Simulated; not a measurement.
# HSiSrGa, r2SCAN: a self-consistent calculation at fixed positions

Program: an electronic-structure code (development build), plane waves with its own PAW datasets. The cell is a known structure type with other elements put in, then strained and with its atoms displaced. It was generated, and needn't be a real material.

## Input

Lengths are in Å, energies in eV and positions fractional. Keys for the starting density, mixing and convergence are left out.

```yaml
crystal:
  lattice:
    - [2.120547, 3.650402, 0.012978]
    - [-2.118908, 3.649456, 0.008772]
    - [0.004969, 0.014833, 5.011677]
  atoms:
    - { symbol: H, position: [0.671663, 0.649663, 0.922408] }
    - { symbol: Si, position: [0.339297, 0.331663, 0.432044] }
    - { symbol: Sr, position: [0.001484, 0.004963, 0.983926] }
    - { symbol: Ga, position: [0.664146, 0.674583, 0.556124] }
kpoints:
  mp_grid: { grid: [5, 5, 4], shift: [0.5, 0.5, 0.0] }
magnetization:
  spin_polarized: false
scf:
  occupations: { method: fermi_dirac }
  lower_state_search: "off"
hamiltonian:
  pseudopotentials: { kind: paw }
  xc: r2scan
basis:
  ecutwfc: 500
```

## Result

- Free energy: -8002.3669 eV per cell, -2000.5917 eV per atom (its zero depends on the PAW datasets)
- Energy extrapolated to zero smearing: -8002.3668 eV per cell
- Valence electrons: 28
- k-points at the start of the run: 51
- Spin: not polarised

Electrons near each atom are the smooth valence density's integral over a sphere (radii in Å: H 0.66, Si 1.40, Sr 1.40, Ga 1.40). The spheres may overlap, only waves up to 11 Å⁻¹ are summed, and the values aren't ionic charges.

| Atom | Electrons |
|---|---|
| H 1 | 0.68 |
| Si 2 | 3.28 |
| Sr 3 | 8.04 |
| Ga 4 | 12.17 |

Long-wave Fourier components of the smooth valence density, as the integral over the cell of the density times exp(-iG·r), in electrons:

| h k l | d, Å | Re | Im |
|---|---|---|---|
| 0 0 1 | 5.012 | -4.94 | 3.90 |
| 1 0 0 | 3.667 | -0.85 | 7.75 |
| 0 1 0 | 3.665 | -0.31 | 7.83 |
| 1 1 0 | 3.650 | -0.88 | -7.89 |
| 1 0 1 | 2.966 | 5.71 | -7.00 |
| 0 1 1 | 2.960 | 5.01 | -7.28 |
| 1 1 1 | 2.959 | 12.5 | 4.49 |
| 0 1 -1 | 2.957 | 11.9 | -5.40 |
| 1 0 -1 | 2.953 | 12.4 | -4.89 |
| 1 1 -1 | 2.942 | 5.74 | 6.71 |
| 0 0 2 | 2.506 | 10.4 | -3.72 |
| 1 -1 0 | 2.120 | 10.4 | 0.45 |
| 2 1 0 | 2.111 | 10.4 | -0.24 |
| 1 2 0 | 2.110 | 10.4 | -0.69 |

This state isn't known to be the ground state.
